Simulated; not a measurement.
# HgCu2I4, r2SCANh: a self-consistent calculation at fixed positions

Program: an electronic-structure code (development build), plane waves with its own PAW datasets. The cell is strained, with displaced atoms. It was generated, and needn't be a real material.

## Input

Lengths are in Å, energies in eV and positions fractional. Keys for the starting density, mixing and convergence are left out.

```yaml
crystal:
  lattice:
    - [6.012335, 0.005003, -0.0064]
    - [0.005003, 5.924088, -0.000479]
    - [-0.006458, -0.000484, 6.058425]
  atoms:
    - { symbol: Hg, position: [0.004309, 0.990576, 0.000399] }
    - { symbol: Cu, position: [0.000852, 0.480186, 0.492792] }
    - { symbol: Cu, position: [0.525661, 0.048551, 0.522579] }
    - { symbol: I, position: [0.21608, 0.264378, 0.281861] }
    - { symbol: I, position: [0.242197, 0.740374, 0.696622] }
    - { symbol: I, position: [0.695657, 0.762793, 0.249201] }
    - { symbol: I, position: [0.765431, 0.280782, 0.70012] }
kpoints:
  mp_grid: { grid: [2, 2, 2], shift: [0, 0, 0] }
magnetization:
  spin_polarized: false
scf:
  occupations: { method: fermi_dirac, width: 0.0406 }
hamiltonian:
  pseudopotentials: { kind: paw }
  xc: r2scanh
basis:
  ecutwfc: 500
```

## Result

The hybrid ran on the mesh above. Its free energy and density were then corrected to a 3×3×3 mesh, by adding the change that an r2SCAN run showed between the two meshes.

- Free energy: -57200.2110 eV per cell, -8171.4587 eV per atom (its zero depends on the PAW datasets)
- Valence electrons: 126
- k-points at the start of the run: 8
- Spin: not polarised

Electrons near each atom are the smooth valence density's integral over a sphere (radii in Å: Hg 1.40, Cu 1.40, I 1.40). The spheres may overlap, only waves up to 11 Å⁻¹ are summed, and the values aren't ionic charges.

| Atom | Electrons |
|---|---|
| Hg 1 | 18.62 |
| Cu 2 | 19.20 |
| Cu 3 | 18.72 |
| I 4 | 15.30 |
| I 5 | 15.19 |
| I 6 | 15.15 |
| I 7 | 15.39 |

Long-wave Fourier components of the smooth valence density, as the integral over the cell of the density times exp(-iG·r), in electrons:

| h k l | d, Å | Re | Im |
|---|---|---|---|
| 0 0 1 | 6.058 | -29.7 | 0.41 |
| 1 0 0 | 6.012 | 18.0 | 1.73 |
| 0 1 0 | 5.924 | 12.9 | -6.18 |
| 1 0 -1 | 4.272 | 14.5 | -0.47 |
| 1 0 1 | 4.263 | 13.2 | 0.16 |
| 0 1 -1 | 4.236 | 16.6 | 10.2 |
| 0 1 1 | 4.235 | 18.1 | 10.1 |
| 1 1 0 | 4.223 | -15.6 | -1.15 |
| 1 -1 0 | 4.216 | -18.7 | 6.41 |
| 1 1 -1 | 3.467 | 41.5 | -45.4 |
| 1 -1 -1 | 3.463 | 40.2 | 42.4 |
| 1 1 1 | 3.462 | 34.6 | 37.8 |
| 1 -1 1 | 3.458 | 58.6 | -45.1 |
| 0 0 2 | 3.029 | 5.50 | -11.3 |

This state isn't known to be the ground state.
